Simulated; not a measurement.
# O8Au2RbP2, a composed functional: a self-consistent calculation at fixed positions

Program: an electronic-structure code (development build), plane waves with its own PAW datasets. The cell is a known structure type with other elements put in, then strained and with its atoms displaced. It was generated, and needn't be a real material.

## Input

Lengths are in Å, energies in eV and positions fractional. Keys for the starting density, mixing and convergence are left out.

```yaml
crystal:
  lattice:
    - [2.535508, 4.459508, 0.010367]
    - [-2.488994, 4.432653, 0.053679]
    - [-0.085505, -2.904292, 8.139958]
  atoms:
    - { symbol: O, position: [0.563149, 0.238109, 0.655908] }
    - { symbol: O, position: [0.865438, 0.558096, 0.656286] }
    - { symbol: O, position: [0.240304, 0.85442, 0.656106] }
    - { symbol: O, position: [0.437599, 0.761676, 0.345613] }
    - { symbol: O, position: [0.142821, 0.441547, 0.342176] }
    - { symbol: O, position: [0.756664, 0.144416, 0.342919] }
    - { symbol: Au, position: [0.174409, 0.168612, 0.50316] }
    - { symbol: Au, position: [0.837972, 0.828181, 0.491549] }
    - { symbol: Rb, position: [0.002338, 0.998648, 0.002956] }
    - { symbol: P, position: [0.573587, 0.576143, 0.723409] }
    - { symbol: P, position: [0.426352, 0.425996, 0.27941] }
    - { symbol: O, position: [0.637724, 0.634226, 0.911374] }
    - { symbol: O, position: [0.369887, 0.355559, 0.093205] }
kpoints:
  mp_grid: { grid: [4, 4, 3], shift: [0.0, 0.0, 0.5] }
magnetization:
  spin_polarized: false
scf:
  occupations: { method: fermi_dirac }
  lower_state_search: "off"
hamiltonian:
  pseudopotentials: { kind: paw }
  xc: { exchange: { pbe: 0.55, slater: 0.45 }, correlation: pbe }
basis:
  ecutwfc: 420
```

## Result

- Free energy: -35097.3335 eV per cell, -2699.7949 eV per atom (its zero depends on the PAW datasets)
- Energy extrapolated to zero smearing: -35097.2158 eV per cell
- Valence electrons: 105
- k-points at the start of the run: 26
- Spin: not polarised

Electrons near each atom are the smooth valence density's integral over a sphere (radii in Å: O 0.95, Au 1.40, Rb 1.40, P 1.39). The spheres may overlap, only waves up to 11 Å⁻¹ are summed, and the values aren't ionic charges.

| Atom | Electrons |
|---|---|
| O 1 | 5.70 |
| O 2 | 5.68 |
| O 3 | 5.76 |
| O 4 | 5.72 |
| O 5 | 5.74 |
| O 6 | 5.77 |
| Au 7 | 17.95 |
| Au 8 | 17.95 |
| Rb 9 | 7.45 |
| P 10 | 8.01 |
| P 11 | 8.37 |
| O 12 | 5.76 |
| O 13 | 5.78 |

Long-wave Fourier components of the smooth valence density, as its integral over the cell times exp(-iG·r), in electrons:

| h k l | d, Å | Re | Im |
|---|---|---|---|
| 0 0 1 | 8.160 | -38.0 | -0.87 |
| 1 1 -1 | 4.363 | 6.14 | -0.85 |
| 1 0 0 | 4.319 | 6.03 | -0.63 |
| 0 1 0 | 4.303 | 5.83 | 0.00 |
| 1 1 0 | 4.198 | -5.19 | 0.71 |
| 1 0 -1 | 4.146 | -5.19 | 0.75 |
| 0 0 2 | 4.080 | 22.0 | 0.66 |
| 0 1 -1 | 4.074 | -4.49 | 0.12 |
| 0 1 1 | 3.585 | -17.4 | -0.60 |
| 1 1 -2 | 3.572 | -17.9 | 0.22 |
| 1 0 1 | 3.556 | -17.6 | 0.76 |
| 1 1 1 | 3.316 | 24.6 | -0.45 |
| 1 0 -2 | 3.283 | 24.1 | -0.49 |
| 0 1 -2 | 3.218 | 24.0 | 0.28 |

This state isn't known to be the ground state.
